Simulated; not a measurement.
# Ca2As2Mn2F2, r2SCAN with spin-orbit coupling: a self-consistent calculation at fixed positions

Program: an electronic-structure code (development build), plane waves with its own PAW datasets. The cell is a known structure type with other elements put in, then strained and with its atoms displaced. It was generated, and needn't be a real material.

## Input

Lengths are in Å, energies in eV and positions fractional. Keys for the starting density, mixing and convergence are left out.

```yaml
crystal:
  lattice:
    - [3.846634, 0.000135, -0.002366]
    - [0.000135, 3.833368, 0.008944]
    - [-0.005215, 0.019709, 8.421789]
  atoms:
    - { symbol: Ca, position: [0.499555, 0.012088, 0.3445] }
    - { symbol: Ca, position: [0.000479, 0.500569, 0.653699] }
    - { symbol: As, position: [0.004046, 0.484895, 0.167972] }
    - { symbol: As, position: [0.505032, 0.996875, 0.831195] }
    - { symbol: Mn, position: [0.989076, 0.99781, 0.003804], spin: 4.5, spin_axis: [-0.00062, 0.00234, 1.0] }
    - { symbol: Mn, position: [0.499033, 0.495652, 0.998888], spin: -4.5, spin_axis: [-0.00062, 0.00234, 1.0] }
    - { symbol: F, position: [0.495239, 0.500856, 0.505215] }
    - { symbol: F, position: [0.995584, 0.985005, 0.504324] }
kpoints:
  mp_grid: { grid: [5, 5, 2], shift: [0.0, 0.5, 0.5] }
magnetization:
  noncollinear: true
  spin_orbit: true
scf:
  occupations: { method: fermi_dirac }
hamiltonian:
  pseudopotentials: { kind: paw_fr }
  xc: r2scan
basis:
  ecutwfc: 500
```

## Result

- Free energy: -22801.4676 eV per cell, -2850.1835 eV per atom (its zero depends on the PAW datasets)
- Energy extrapolated to zero smearing: -22801.4629 eV per cell
- Valence electrons: 94
- k-points at the start of the run: 50
- Spin: spinor wavefunctions
- Total spin moment of the cell: about (0.0, 0.0, 0.0) μB

Electrons near each atom are the smooth valence density's integral over a sphere (radii in Å: Ca 1.40, As 1.40, Mn 1.40, F 0.96). The spheres may overlap, only waves up to 11 Å⁻¹ are summed, and the values aren't ionic charges. The spin moments are the program's own, under a smooth weight round each atom that overlaps its neighbours', so an atom can show some of a neighbour's spin and they needn't add up to the total.

| Atom | Electrons | Spin moment (x, y, z), μB |
|---|---|---|
| Ca 1 | 8.47 | 0.00, 0.00, 0.00 |
| Ca 2 | 8.52 | 0.00, 0.00, 0.00 |
| As 3 | 14.61 | 0.00, 0.00, 0.01 |
| As 4 | 14.58 | 0.00, 0.00, -0.01 |
| Mn 5 | 14.77 | 0.00, 0.01, 3.27 |
| Mn 6 | 14.76 | 0.00, -0.01, -3.27 |
| F 7 | 6.78 | 0.00, 0.00, 0.01 |
| F 8 | 6.78 | 0.00, 0.00, -0.01 |

Long-wave Fourier components of the smooth valence density, as its integral over the cell times exp(-iG·r), in electrons:

| h k l | d, Å | Re | Im |
|---|---|---|---|
| 0 0 1 | 8.422 | 18.5 | 0.16 |
| 0 0 2 | 4.211 | 19.2 | -1.30 |
| 1 0 0 | 3.847 | -0.02 | 0.76 |
| 0 1 0 | 3.833 | 0.00 | -0.92 |
| 1 0 -1 | 3.501 | 0.49 | 10.2 |
| 1 0 1 | 3.497 | -0.58 | -8.62 |
| 0 1 1 | 3.495 | -1.47 | 7.69 |
| 0 1 -1 | 3.483 | 1.62 | -9.50 |
| 1 0 -2 | 2.842 | 0.61 | 27.8 |
| 0 1 2 | 2.841 | -0.76 | 27.0 |
| 1 0 2 | 2.838 | -0.29 | -26.6 |
| 0 1 -2 | 2.828 | 0.29 | -25.0 |
| 0 0 3 | 2.807 | 0.30 | 0.48 |
| 1 1 0 | 2.715 | 0.67 | 1.76 |

This state isn't known to be the ground state.
